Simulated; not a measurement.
# Au4P6, r2SCAN: a self-consistent calculation at fixed positions

Program: an electronic-structure code (development build), plane waves with its own PAW datasets. The cell is strained, with displaced atoms. It was generated, and needn't be a real material.

## Input

Lengths are in Å, energies in eV and positions fractional. Keys for the starting density, mixing and convergence are left out.

```yaml
crystal:
  lattice:
    - [5.991988, -0.015281, 0.00401]
    - [3.01481, -7.357197, 0.032402]
    - [1.503977, 0.014831, -4.482368]
  atoms:
    - { symbol: Au, position: [0.119966, 0.795207, 0.004628] }
    - { symbol: Au, position: [0.89687, 0.226123, 0.990251] }
    - { symbol: Au, position: [0.501925, 0.494018, 0.487366] }
    - { symbol: Au, position: [0.95989, 0.493741, 0.526434] }
    - { symbol: P, position: [0.698442, 0.989374, 0.521477] }
    - { symbol: P, position: [0.313239, 0.991682, 0.480252] }
    - { symbol: P, position: [0.532898, 0.230226, 0.848403] }
    - { symbol: P, position: [0.220119, 0.248339, 0.181172] }
    - { symbol: P, position: [0.466352, 0.769791, 0.190896] }
    - { symbol: P, position: [0.804109, 0.75077, 0.82808] }
kpoints:
  mp_grid: { grid: [4, 3, 4], shift: [0.0, 0.0, 0.0] }
magnetization:
  spin_polarized: false
scf:
  occupations: { method: gaussian, width: 0.0101 }
  lower_state_search: "off"
hamiltonian:
  pseudopotentials: { kind: paw }
  xc: r2scan
basis:
  ecutwfc: 500
```

## Result

- Free energy: -57209.5536 eV per cell, -5720.9554 eV per atom (its zero depends on the PAW datasets)
- Energy extrapolated to zero smearing: -57209.5536 eV per cell
- Valence electrons: 106
- k-points at the start of the run: 26
- Spin: not polarised

Electrons near each atom are the smooth valence density's integral over a sphere (radii in Å: Au 1.40, P 1.39). The spheres may overlap, only waves up to 11 Å⁻¹ are summed, and the values aren't ionic charges.

| Atom | Electrons |
|---|---|
| Au 1 | 17.87 |
| Au 2 | 17.87 |
| Au 3 | 17.83 |
| Au 4 | 17.96 |
| P 5 | 4.54 |
| P 6 | 4.71 |
| P 7 | 4.95 |
| P 8 | 5.03 |
| P 9 | 5.03 |
| P 10 | 4.91 |

Long-wave Fourier components of the smooth valence density, as the integral over the cell of the density times exp(-iG·r), in electrons:

| h k l | d, Å | Re | Im |
|---|---|---|---|
| 0 1 0 | 7.349 | -17.9 | -1.34 |
| 1 1 0 | 5.313 | 17.4 | -6.82 |
| 1 0 0 | 5.286 | 16.5 | 2.81 |
| 0 0 1 | 4.483 | -0.16 | 1.39 |
| 1 0 1 | 4.070 | 14.8 | -0.24 |
| 1 1 1 | 4.066 | 16.5 | -1.20 |
| 0 1 -1 | 3.841 | 27.8 | 1.15 |
| 0 1 1 | 3.813 | 30.0 | -1.30 |
| 1 2 0 | 3.724 | -10.3 | 5.71 |
| 1 -1 0 | 3.697 | -11.0 | -3.96 |
| 0 2 0 | 3.675 | -2.08 | 5.93 |
| 1 -1 1 | 3.207 | -6.45 | -0.85 |
| 1 2 1 | 3.200 | -3.76 | 0.95 |
| 1 1 -1 | 3.017 | 20.9 | 3.91 |

This state isn't known to be the ground state.
